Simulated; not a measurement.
# LaI2Ca3NP, a composed functional: a self-consistent calculation at fixed positions

Program: an electronic-structure code (development build), plane waves with its own PAW datasets. The cell is a stack of two films. It was generated, and needn't be a real material.

## Input

Lengths are in Å, energies in eV and positions fractional. Keys for the starting density, mixing and convergence are left out.

```yaml
crystal:
  lattice:
    - [4.258891, -0.019044, 0.009176]
    - [0.019044, -4.261596, -0.002599]
    - [0.025551, 0.007237, 12.082534]
  atoms:
    - { symbol: La, position: [0.266638, 0.957856, 0.241267] }
    - { symbol: I, position: [0.762984, 0.471116, 0.368108] }
    - { symbol: I, position: [0.781064, 0.481139, 0.101698] }
    - { symbol: Ca, position: [0.40388, 0.516189, 0.629313] }
    - { symbol: Ca, position: [0.936251, 0.529861, 0.865601] }
    - { symbol: Ca, position: [0.894319, 0.023884, 0.63797] }
    - { symbol: "N", position: [0.905888, 0.506384, 0.629123] }
    - { symbol: P, position: [0.402385, 0.012992, 0.863933] }
kpoints:
  mp_grid: { grid: [4, 4, 2], shift: [0.0, 0.0, 0.5] }
magnetization:
  spin_polarized: false
scf:
  occupations: { method: fermi_dirac }
  lower_state_search: "off"
hamiltonian:
  pseudopotentials: { kind: paw }
  xc: { exchange: r2scan, correlation: pbe }
basis:
  ecutwfc: 500
```

## Result

- Free energy: -27934.8596 eV per cell, -3491.8574 eV per atom (its zero depends on the PAW datasets)
- Energy extrapolated to zero smearing: -27934.7917 eV per cell
- Valence electrons: 85
- k-points at the start of the run: 16
- Spin: not polarised

Electrons near each atom are the smooth valence density's integral over a sphere (radii in Å: La 1.40, I 1.40, Ca 1.40, N 1.02, P 1.39). The spheres may overlap, only waves up to 11 Å⁻¹ are summed, and the values aren't ionic charges.

| Atom | Electrons |
|---|---|
| La 1 | 8.15 |
| I 2 | 15.16 |
| I 3 | 15.18 |
| Ca 4 | 8.87 |
| Ca 5 | 8.43 |
| Ca 6 | 8.88 |
| N 7 | 5.00 |
| P 8 | 4.31 |

Long-wave Fourier components of the smooth valence density, as its integral over the cell times exp(-iG·r), in electrons:

| h k l | d, Å | Re | Im |
|---|---|---|---|
| 0 0 1 | 12.082 | -3.97 | -3.39 |
| 0 0 2 | 6.041 | -8.83 | -9.25 |
| 0 1 0 | 4.261 | -27.9 | -1.29 |
| 1 0 0 | 4.259 | 10.4 | 23.1 |
| 0 0 3 | 4.027 | 11.1 | 3.07 |
| 1 0 1 | 4.022 | 9.39 | 3.96 |
| 0 1 -1 | 4.020 | 1.21 | -3.83 |
| 0 1 1 | 4.017 | -2.03 | 6.17 |
| 1 0 -1 | 4.011 | -6.17 | -4.04 |
| 1 0 2 | 3.488 | 0.46 | 5.89 |
| 0 1 -2 | 3.484 | -7.01 | -1.27 |
| 0 1 2 | 3.480 | -7.34 | -1.73 |
| 1 0 -2 | 3.474 | -0.41 | 7.11 |
| 1 1 0 | 3.026 | 0.62 | -22.7 |

This state isn't known to be the ground state.
